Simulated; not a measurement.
# BeSe, a composed functional: a self-consistent calculation at fixed positions

Program: an electronic-structure code (development build), plane waves with its own PAW datasets. The cell matches entry 9008837 of the Crystallography Open Database, at 1.043 times its volume per atom.

## Input

Lengths are in Å, energies in eV and positions fractional. Keys for the starting density, mixing and convergence are left out.

```yaml
crystal:
  lattice:
    - [0.0, 2.571044, 2.571044]
    - [2.571044, 0.0, 2.571044]
    - [2.571044, 2.571044, 0.0]
  atoms:
    - { symbol: Be, position: [0.0, 0.0, 0.0] }
    - { symbol: Se, position: [0.25, 0.25, 0.25] }
kpoints:
  mp_grid: { grid: [6, 6, 6], shift: [0.0, 0.0, 0.0] }
magnetization:
  spin_polarized: false
scf:
  occupations: { method: fermi_dirac, width: 0.0363 }
  lower_state_search: "off"
hamiltonian:
  pseudopotentials: { kind: paw }
  xc: { exchange: rpw86, correlation: pbe }
basis:
  ecutwfc: 420
```

## Result

- Free energy: -5598.8800 eV per cell, -2799.4400 eV per atom (its zero depends on the PAW datasets)
- Energy extrapolated to zero smearing: -5598.8800 eV per cell
- Valence electrons: 18
- k-points at the start of the run: 16
- Spin: not polarised

Electrons near each atom are the smooth valence density's integral over a sphere (radii in Å: Be 1.31, Se 1.40). The spheres may overlap, only waves up to 11 Å⁻¹ are summed, and the values aren't ionic charges.

| Atom | Electrons |
|---|---|
| Be 1 | 2.17 |
| Se 2 | 15.27 |

Long-wave Fourier components of the smooth valence density, as its integral over the cell times exp(-iG·r), in electrons:

| h k l | d, Å | Re | Im |
|---|---|---|---|
| 0 0 1 | 2.969 | 0.56 | -10.9 |
| 0 1 0 | 2.969 | 0.56 | -10.9 |
| 1 0 0 | 2.969 | 0.56 | -10.9 |
| 1 1 1 | 2.969 | 0.56 | 10.9 |
| 0 1 1 | 2.571 | -9.45 | 0.00 |
| 1 0 1 | 2.571 | -9.45 | 0.00 |
| 1 1 0 | 2.571 | -9.45 | 0.00 |
| 0 1 -1 | 1.818 | 7.03 | 0.00 |
| 1 0 -1 | 1.818 | 7.03 | 0.00 |
| 1 1 2 | 1.818 | 7.03 | 0.00 |
| 1 2 1 | 1.818 | 7.03 | 0.00 |
| 1 -1 0 | 1.818 | 7.03 | 0.00 |
| 2 1 1 | 1.818 | 7.03 | 0.00 |
| 0 1 2 | 1.550 | -0.11 | 5.79 |

This state isn't known to be the ground state.
